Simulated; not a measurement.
# HK3F6, a composed functional: a self-consistent calculation at fixed positions

Program: an electronic-structure code (development build), plane waves with its own PAW datasets. The cell is a known structure type with other elements put in, at an estimated volume. It was generated, and needn't be a real material.

## Input

Lengths are in Å, energies in eV and positions fractional. Keys for the starting density, mixing and convergence are left out.

```yaml
crystal:
  lattice:
    - [0.0, 4.438098, 4.438098]
    - [4.438098, 0.0, 4.438098]
    - [4.438098, 4.438098, 0.0]
  atoms:
    - { symbol: H, position: [0.0, 0.0, 0.0] }
    - { symbol: K, position: [0.25, 0.25, 0.25] }
    - { symbol: K, position: [0.75, 0.75, 0.75] }
    - { symbol: K, position: [0.5, 0.5, 0.5] }
    - { symbol: F, position: [0.7971, 0.2029, 0.2029] }
    - { symbol: F, position: [0.2029, 0.7971, 0.2029] }
    - { symbol: F, position: [0.2029, 0.7971, 0.7971] }
    - { symbol: F, position: [0.7971, 0.2029, 0.7971] }
    - { symbol: F, position: [0.2029, 0.2029, 0.7971] }
    - { symbol: F, position: [0.7971, 0.7971, 0.2029] }
kpoints:
  mp_grid: { grid: [4, 4, 4], shift: [0.0, 0.0, 0.0] }
magnetization:
  spin_polarized: false
scf:
  occupations: { method: fermi_dirac }
  lower_state_search: "off"
hamiltonian:
  pseudopotentials: { kind: paw }
  xc: { exchange: rpbe, correlation: lyp }
basis:
  ecutwfc: 420
```

## Result

- Free energy: -9514.0641 eV per cell, -951.4064 eV per atom (its zero depends on the PAW datasets)
- Energy extrapolated to zero smearing: -9513.8112 eV per cell
- Valence electrons: 70
- k-points at the start of the run: 8
- Spin: not polarised

Electrons near each atom are the smooth valence density's integral over a sphere (radii in Å: H 0.66, K 1.40, F 0.96). The spheres may overlap, only waves up to 11 Å⁻¹ are summed, and the values aren't ionic charges.

| Atom | Electrons |
|---|---|
| H 1 | 0.29 |
| K 2 | 7.77 |
| K 3 | 7.77 |
| K 4 | 7.88 |
| F 5 | 6.54 |
| F 6 | 6.54 |
| F 7 | 6.54 |
| F 8 | 6.54 |
| F 9 | 6.54 |
| F 10 | 6.54 |

Long-wave Fourier components of the smooth valence density, as its integral over the cell times exp(-iG·r), in electrons:

| h k l | d, Å | Re | Im |
|---|---|---|---|
| 0 0 1 | 5.125 | 5.05 | 0.00 |
| 0 1 0 | 5.125 | 5.05 | 0.00 |
| 1 0 0 | 5.125 | 5.05 | 0.00 |
| 1 1 1 | 5.125 | 5.05 | 0.00 |
| 0 1 1 | 4.438 | 8.94 | 0.00 |
| 1 0 1 | 4.438 | 8.94 | 0.00 |
| 1 1 0 | 4.438 | 8.94 | 0.00 |
| 1 2 1 | 3.138 | 8.73 | 0.00 |
| 2 1 1 | 3.138 | 8.73 | 0.00 |
| 0 1 -1 | 3.138 | 8.73 | 0.00 |
| 1 0 -1 | 3.138 | 8.73 | 0.00 |
| 1 1 2 | 3.138 | 8.73 | 0.00 |
| 1 -1 0 | 3.138 | 8.73 | 0.00 |
| 0 1 2 | 2.676 | -6.22 | 0.00 |

This state isn't known to be the ground state.
